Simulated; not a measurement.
# Re2S2Rh2, BLYP: a self-consistent calculation at fixed positions

Program: an electronic-structure code (development build), plane waves with its own PAW datasets. The cell is a known structure type with other elements put in, at an estimated volume. It was generated, and needn't be a real material.

## Input

Lengths are in Å, energies in eV and positions fractional. Keys for the starting density, mixing and convergence are left out.

```yaml
crystal:
  lattice:
    - [3.63991843, 0.0, 0.0]
    - [0.0, 3.63991843, 0.0]
    - [0.0, 0.0, 6.46289242]
  atoms:
    - { symbol: Re, position: [0.75, 0.25, 0.0] }
    - { symbol: Re, position: [0.25, 0.75, 0.0] }
    - { symbol: S, position: [0.25, 0.25, 0.6487] }
    - { symbol: S, position: [0.75, 0.75, 0.3513] }
    - { symbol: Rh, position: [0.25, 0.25, 0.2296] }
    - { symbol: Rh, position: [0.75, 0.75, 0.7704] }
kpoints:
  mp_grid: { grid: [5, 5, 3], shift: [0.0, 0.0, 0.5] }
magnetization:
  spin_polarized: false
scf:
  occupations: { method: fermi_dirac }
  lower_state_search: "off"
hamiltonian:
  pseudopotentials: { kind: paw }
  xc: blyp
basis:
  ecutwfc: 420
```

## Result

- Free energy: -36425.7013 eV per cell, -6070.9502 eV per atom (its zero depends on the PAW datasets)
- Energy extrapolated to zero smearing: -36425.6256 eV per cell
- Valence electrons: 76
- k-points at the start of the run: 12
- Spin: not polarised

Electrons near each atom are the smooth valence density's integral over a sphere (radii in Å: Re 1.40, S 1.32, Rh 1.40). The spheres may overlap, only waves up to 11 Å⁻¹ are summed, and the values aren't ionic charges.

| Atom | Electrons |
|---|---|
| Re 1 | 14.65 |
| Re 2 | 14.65 |
| S 3 | 5.34 |
| S 4 | 5.34 |
| Rh 5 | 17.10 |
| Rh 6 | 17.10 |

Long-wave Fourier components of the smooth valence density, as its integral over the cell times exp(-iG·r), in electrons:

| h k l | d, Å | Re | Im |
|---|---|---|---|
| 0 0 1 | 6.463 | 23.9 | 0.00 |
| 0 0 2 | 3.231 | -5.80 | 0.00 |
| 0 1 1 | 3.171 | -17.6 | 0.00 |
| 0 1 -1 | 3.171 | 17.6 | 0.00 |
| 1 0 1 | 3.171 | -17.6 | 0.00 |
| 1 0 -1 | 3.171 | 17.6 | 0.00 |
| 1 1 0 | 2.574 | -8.60 | 0.00 |
| 1 -1 0 | 2.574 | 8.60 | 0.00 |
| 0 1 2 | 2.417 | -7.84 | 0.00 |
| 0 1 -2 | 2.417 | 7.84 | 0.00 |
| 1 0 2 | 2.417 | -7.84 | 0.00 |
| 1 0 -2 | 2.417 | 7.84 | 0.00 |
| 1 1 1 | 2.391 | 12.0 | 0.00 |
| 1 1 -1 | 2.391 | 12.0 | 0.00 |

This state isn't known to be the ground state.
